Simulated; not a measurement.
# GeBaAu2Se4, PBE: a self-consistent calculation at fixed positions

Program: an electronic-structure code (development build), plane waves with its own PAW datasets. The cell is a known structure type with other elements put in, then strained and with its atoms displaced. It was generated, and needn't be a real material.

## Input

Lengths are in Å, energies in eV and positions fractional. Keys for the starting density, mixing and convergence are left out.

```yaml
crystal:
  lattice:
    - [-3.410868, 3.507197, 3.98393]
    - [3.402612, -3.515974, 3.984594]
    - [3.411441, 3.516531, -3.991655]
  atoms:
    - { symbol: Ge, position: [0.53924, 0.490973, 0.023857] }
    - { symbol: Ba, position: [0.962571, 0.978075, 0.940638] }
    - { symbol: Au, position: [0.711513, 0.221166, 0.466259] }
    - { symbol: Au, position: [0.328366, 0.821442, 0.495014] }
    - { symbol: Se, position: [0.907977, 0.827059, 0.388435] }
    - { symbol: Se, position: [0.447547, 0.481654, 0.572866] }
    - { symbol: Se, position: [0.16062, 0.57546, 0.032036] }
    - { symbol: Se, position: [0.51404, 0.116292, 0.961923] }
kpoints:
  mp_grid: { grid: [4, 4, 4], shift: [0.5, 0.0, 0.0] }
magnetization:
  spin_polarized: false
scf:
  occupations: { method: fermi_dirac }
  lower_state_search: "off"
hamiltonian:
  pseudopotentials: { kind: paw }
  xc: pbe
basis:
  ecutwfc: 420
```

## Result

- Free energy: -58422.2504 eV per cell, -7302.7813 eV per atom (its zero depends on the PAW datasets)
- Energy extrapolated to zero smearing: -58422.2362 eV per cell
- Valence electrons: 126
- k-points at the start of the run: 32
- Spin: not polarised

Electrons near each atom are the smooth valence density's integral over a sphere (radii in Å: Ge 1.40, Ba 1.40, Au 1.40, Se 1.40). The spheres may overlap, only waves up to 11 Å⁻¹ are summed, and the values aren't ionic charges.

| Atom | Electrons |
|---|---|
| Ge 1 | 13.21 |
| Ba 2 | 7.39 |
| Au 3 | 17.73 |
| Au 4 | 18.22 |
| Se 5 | 15.22 |
| Se 6 | 15.05 |
| Se 7 | 15.21 |
| Se 8 | 15.44 |

Long-wave Fourier components of the smooth valence density, as its integral over the cell times exp(-iG·r), in electrons:

| h k l | d, Å | Re | Im |
|---|---|---|---|
| 0 1 -1 | 5.275 | -18.9 | -7.52 |
| 1 0 0 | 5.263 | -24.6 | -1.45 |
| 1 0 -1 | 5.184 | -4.35 | 3.99 |
| 0 1 0 | 5.173 | -4.95 | 6.61 |
| 0 0 1 | 4.891 | -9.50 | -5.47 |
| 1 -1 0 | 4.890 | -11.1 | -8.08 |
| 1 1 -1 | 3.984 | -30.6 | 11.1 |
| 1 -1 1 | 3.512 | -0.50 | 0.28 |
| 1 -1 -1 | 3.407 | 4.67 | -2.73 |
| 1 1 -2 | 3.094 | 36.3 | 23.8 |
| 0 2 -1 | 3.089 | 29.0 | -42.2 |
| 2 0 -1 | 3.089 | 23.2 | -39.9 |
| 1 1 0 | 3.084 | 31.2 | 29.6 |
| 0 1 -2 | 2.910 | -5.64 | -28.0 |

This state isn't known to be the ground state.
